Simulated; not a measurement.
# N4H8FeCl2, r2SCAN: a self-consistent calculation at fixed positions

Program: an electronic-structure code (development build), plane waves with its own PAW datasets. The cell is a known structure type with other elements put in, then strained and with its atoms displaced. It was generated, and needn't be a real material.

## Input

Lengths are in Å, energies in eV and positions fractional. Keys for the starting density, mixing and convergence are left out.

```yaml
crystal:
  lattice:
    - [4.637711, 4.10287, 0.028414]
    - [4.622406, -4.085521, 0.070931]
    - [1.123962, 0.024134, -4.236878]
  atoms:
    - { symbol: "N", position: [0.257785, 0.846641, 0.614198] }
    - { symbol: "N", position: [0.148762, 0.76336, 0.386023] }
    - { symbol: "N", position: [0.74857, 0.150987, 0.376911] }
    - { symbol: "N", position: [0.839501, 0.244021, 0.615476] }
    - { symbol: H, position: [0.332264, 0.991259, 0.479033] }
    - { symbol: H, position: [0.02049, 0.665032, 0.512143] }
    - { symbol: H, position: [0.656113, 0.005956, 0.5324] }
    - { symbol: H, position: [0.98891, 0.329394, 0.459966] }
    - { symbol: Fe, position: [0.017572, 0.004281, 0.999696] }
    - { symbol: Cl, position: [0.270614, 0.286758, 0.003235] }
    - { symbol: Cl, position: [0.726663, 0.719303, 0.00308] }
    - { symbol: H, position: [0.358786, 0.731795, 0.715654] }
    - { symbol: H, position: [0.267097, 0.630597, 0.308645] }
    - { symbol: H, position: [0.626931, 0.275121, 0.291622] }
    - { symbol: H, position: [0.728952, 0.372198, 0.694838] }
kpoints:
  mp_grid: { grid: [3, 3, 4], shift: [0.0, 0.0, 0.5] }
magnetization:
  spin_polarized: false
scf:
  occupations: { method: fermi_dirac }
  lower_state_search: "off"
hamiltonian:
  pseudopotentials: { kind: paw }
  xc: r2scan
basis:
  ecutwfc: 500
```

## Result

- Free energy: -8322.4731 eV per cell, -554.8315 eV per atom (its zero depends on the PAW datasets)
- Energy extrapolated to zero smearing: -8322.4729 eV per cell
- Valence electrons: 58
- k-points at the start of the run: 18
- Spin: not polarised

Electrons near each atom are the smooth valence density's integral over a sphere (radii in Å: N 1.02, H 0.66, Fe 1.40, Cl 1.28). The spheres may overlap, only waves up to 11 Å⁻¹ are summed, and the values aren't ionic charges.

| Atom | Electrons |
|---|---|
| N 1 | 5.37 |
| N 2 | 5.29 |
| N 3 | 5.20 |
| N 4 | 5.24 |
| H 5 | 0.84 |
| H 6 | 0.87 |
| H 7 | 0.73 |
| H 8 | 0.74 |
| Fe 9 | 15.11 |
| Cl 10 | 6.20 |
| Cl 11 | 6.18 |
| H 12 | 1.01 |
| H 13 | 0.85 |
| H 14 | 0.86 |
| H 15 | 0.91 |

Long-wave Fourier components of the smooth valence density, as its integral over the cell times exp(-iG·r), in electrons:

| h k l | d, Å | Re | Im |
|---|---|---|---|
| 1 0 0 | 6.052 | 17.1 | -1.49 |
| 0 1 0 | 6.046 | 17.3 | -0.28 |
| 1 1 0 | 4.488 | 18.3 | -1.75 |
| 0 0 1 | 4.248 | 7.77 | -0.37 |
| 1 -1 0 | 4.094 | 6.38 | -1.08 |
| 1 0 1 | 3.801 | 8.55 | -1.59 |
| 0 1 1 | 3.768 | 7.16 | -0.53 |
| 1 1 1 | 3.552 | 2.08 | -1.42 |
| 0 1 -1 | 3.243 | 6.32 | -0.40 |
| 1 0 -1 | 3.224 | 6.95 | -0.94 |
| 2 0 0 | 3.026 | -5.54 | -2.69 |
| 0 2 0 | 3.023 | -4.67 | -0.02 |
| 1 -1 1 | 2.963 | 27.4 | -0.80 |
| 1 -1 -1 | 2.933 | 27.5 | -0.25 |

This state isn't known to be the ground state.
